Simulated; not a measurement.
# H4O4Pb4Br4, r2SCAN: a self-consistent calculation at fixed positions

Program: an electronic-structure code (development build), plane waves with its own PAW datasets. The cell is strained, with displaced atoms. It was generated, and needn't be a real material.

## Input

Lengths are in Å, energies in eV and positions fractional. Keys for the starting density, mixing and convergence are left out.

```yaml
crystal:
  lattice:
    - [7.464722, 0.06374, -0.007556]
    - [0.035257, 3.986737, 0.096321]
    - [-0.010245, 0.23611, 10.022052]
  atoms:
    - { symbol: H, position: [0.298195, 0.255135, 0.384426] }
    - { symbol: H, position: [0.198894, 0.753794, 0.888739] }
    - { symbol: H, position: [0.795198, 0.244756, 0.117501] }
    - { symbol: H, position: [0.698085, 0.728743, 0.617209] }
    - { symbol: O, position: [0.368261, 0.240668, 0.4593] }
    - { symbol: O, position: [0.118011, 0.761825, 0.961788] }
    - { symbol: O, position: [0.8773, 0.24607, 0.037247] }
    - { symbol: O, position: [0.618643, 0.764335, 0.544486] }
    - { symbol: Pb, position: [0.191782, 0.248243, 0.083342] }
    - { symbol: Pb, position: [0.299083, 0.743757, 0.585441] }
    - { symbol: Pb, position: [0.684525, 0.219904, 0.415694] }
    - { symbol: Pb, position: [0.809053, 0.719175, 0.918709] }
    - { symbol: Br, position: [0.046726, 0.764086, 0.319778] }
    - { symbol: Br, position: [0.460795, 0.237559, 0.809375] }
    - { symbol: Br, position: [0.559996, 0.731298, 0.190521] }
    - { symbol: Br, position: [0.951817, 0.247106, 0.675821] }
kpoints:
  mp_grid: { grid: [3, 5, 2], shift: [0.0, 0.5, 0.5] }
magnetization:
  spin_polarized: false
scf:
  occupations: { method: fermi_dirac }
  lower_state_search: "off"
hamiltonian:
  pseudopotentials: { kind: paw }
  xc: r2scan
basis:
  ecutwfc: 500
```

## Result

- Free energy: -61200.8796 eV per cell, -3825.0550 eV per atom (its zero depends on the PAW datasets)
- Energy extrapolated to zero smearing: -61200.8796 eV per cell
- Valence electrons: 112
- k-points at the start of the run: 15
- Spin: not polarised

Electrons near each atom are the smooth valence density's integral over a sphere (radii in Å: H 0.66, O 0.95, Pb 1.40, Br 1.40). The spheres may overlap, only waves up to 11 Å⁻¹ are summed, and the values aren't ionic charges.

| Atom | Electrons |
|---|---|
| H 1 | 1.21 |
| H 2 | 1.09 |
| H 3 | 0.94 |
| H 4 | 1.12 |
| O 5 | 5.91 |
| O 6 | 5.88 |
| O 7 | 5.84 |
| O 8 | 5.89 |
| Pb 9 | 11.81 |
| Pb 10 | 11.81 |
| Pb 11 | 11.85 |
| Pb 12 | 11.86 |
| Br 13 | 6.09 |
| Br 14 | 6.09 |
| Br 15 | 6.10 |
| Br 16 | 6.09 |

Long-wave Fourier components of the smooth valence density, as its integral over the cell times exp(-iG·r), in electrons:

| h k l | d, Å | Re | Im |
|---|---|---|---|
| 0 0 1 | 10.013 | -0.68 | 0.03 |
| 1 0 0 | 7.464 | 0.50 | 0.16 |
| 1 0 -1 | 5.992 | 21.6 | 0.94 |
| 1 0 1 | 5.977 | 22.0 | 1.11 |
| 0 0 2 | 5.007 | 26.7 | -0.55 |
| 1 0 -2 | 4.163 | 19.5 | 0.09 |
| 1 0 2 | 4.153 | -16.3 | -1.16 |
| 0 1 0 | 3.983 | 1.20 | -0.08 |
| 0 1 1 | 3.763 | -12.7 | -1.36 |
| 2 0 0 | 3.732 | -15.1 | -2.16 |
| 0 1 -1 | 3.642 | 7.07 | 1.32 |
| 1 1 0 | 3.540 | -0.96 | 0.48 |
| 2 0 -1 | 3.500 | 13.3 | 0.61 |
| 2 0 1 | 3.494 | -13.1 | 1.14 |

This state isn't known to be the ground state.
